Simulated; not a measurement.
# Mn6Zn2N2, revPBE: a self-consistent calculation at fixed positions

Program: an electronic-structure code (development build), plane waves with its own PAW datasets. The cell is a slab in vacuum. It was generated, and needn't be a real material.

## Input

Lengths are in Å, energies in eV and positions fractional. Keys for the starting density, mixing and convergence are left out.

```yaml
crystal:
  lattice:
    - [5.737948, 0.0, 0.0]
    - [-0.085837, -3.722629, 0.0]
    - [0.0, 0.0, 17.390334]
  atoms:
    - { symbol: Mn, position: [0.848361, 0.48333, 0.126764] }
    - { symbol: Mn, position: [0.346309, 0.452334, 0.275251] }
    - { symbol: Mn, position: [0.608575, 0.001682, 0.035586] }
    - { symbol: Mn, position: [0.119954, 0.996086, 0.197163] }
    - { symbol: Mn, position: [0.371309, 0.478259, 0.120297] }
    - { symbol: Mn, position: [0.847765, 0.504339, 0.273133] }
    - { symbol: Zn, position: [0.113196, 0.02882, 0.043756] }
    - { symbol: Zn, position: [0.615567, 0.997606, 0.201487] }
    - { symbol: "N", position: [0.605953, 0.5433, 0.041631] }
    - { symbol: "N", position: [0.122948, 0.466262, 0.197993] }
kpoints:
  mp_grid: { grid: [3, 5, 1], shift: [0.0, 0.5, 0.0] }
magnetization:
  spin_polarized: false
scf:
  occupations: { method: fermi_dirac }
  lower_state_search: "off"
hamiltonian:
  pseudopotentials: { kind: paw }
  xc: revpbe
basis:
  ecutwfc: 420
```

## Result

- Free energy: -30822.0504 eV per cell, -3082.2050 eV per atom (its zero depends on the PAW datasets)
- Energy extrapolated to zero smearing: -30821.6975 eV per cell
- Valence electrons: 124
- k-points at the start of the run: 8
- Spin: not polarised

Electrons near each atom are the smooth valence density's integral over a sphere (radii in Å: Mn 1.40, Zn 1.40, N 1.02). The spheres may overlap, only waves up to 11 Å⁻¹ are summed, and the values aren't ionic charges.

| Atom | Electrons |
|---|---|
| Mn 1 | 14.76 |
| Mn 2 | 14.54 |
| Mn 3 | 15.03 |
| Mn 4 | 15.31 |
| Mn 5 | 14.93 |
| Mn 6 | 14.32 |
| Zn 7 | 11.10 |
| Zn 8 | 11.42 |
| N 9 | 5.03 |
| N 10 | 5.26 |

Long-wave Fourier components of the smooth valence density, as its integral over the cell times exp(-iG·r), in electrons:

| h k l | d, Å | Re | Im |
|---|---|---|---|
| 0 0 1 | 17.390 | 57.2 | -87.8 |
| 0 0 2 | 8.695 | -24.4 | -52.7 |
| 0 0 3 | 5.797 | -9.26 | 1.60 |
| 1 0 0 | 5.736 | -2.27 | 0.24 |
| 1 0 1 | 5.448 | -8.05 | 0.18 |
| 1 0 -1 | 5.448 | -2.15 | 5.88 |
| 1 0 2 | 4.788 | -10.0 | 6.71 |
| 1 0 -2 | 4.788 | -9.04 | 6.69 |
| 0 0 4 | 4.348 | 17.6 | -11.8 |
| 1 0 3 | 4.077 | -4.69 | 12.0 |
| 1 0 -3 | 4.077 | -12.4 | -0.85 |
| 0 1 0 | 3.723 | -11.3 | -7.07 |
| 0 1 1 | 3.640 | 3.07 | 15.3 |
| 0 1 -1 | 3.640 | 14.2 | -20.1 |

This state isn't known to be the ground state.
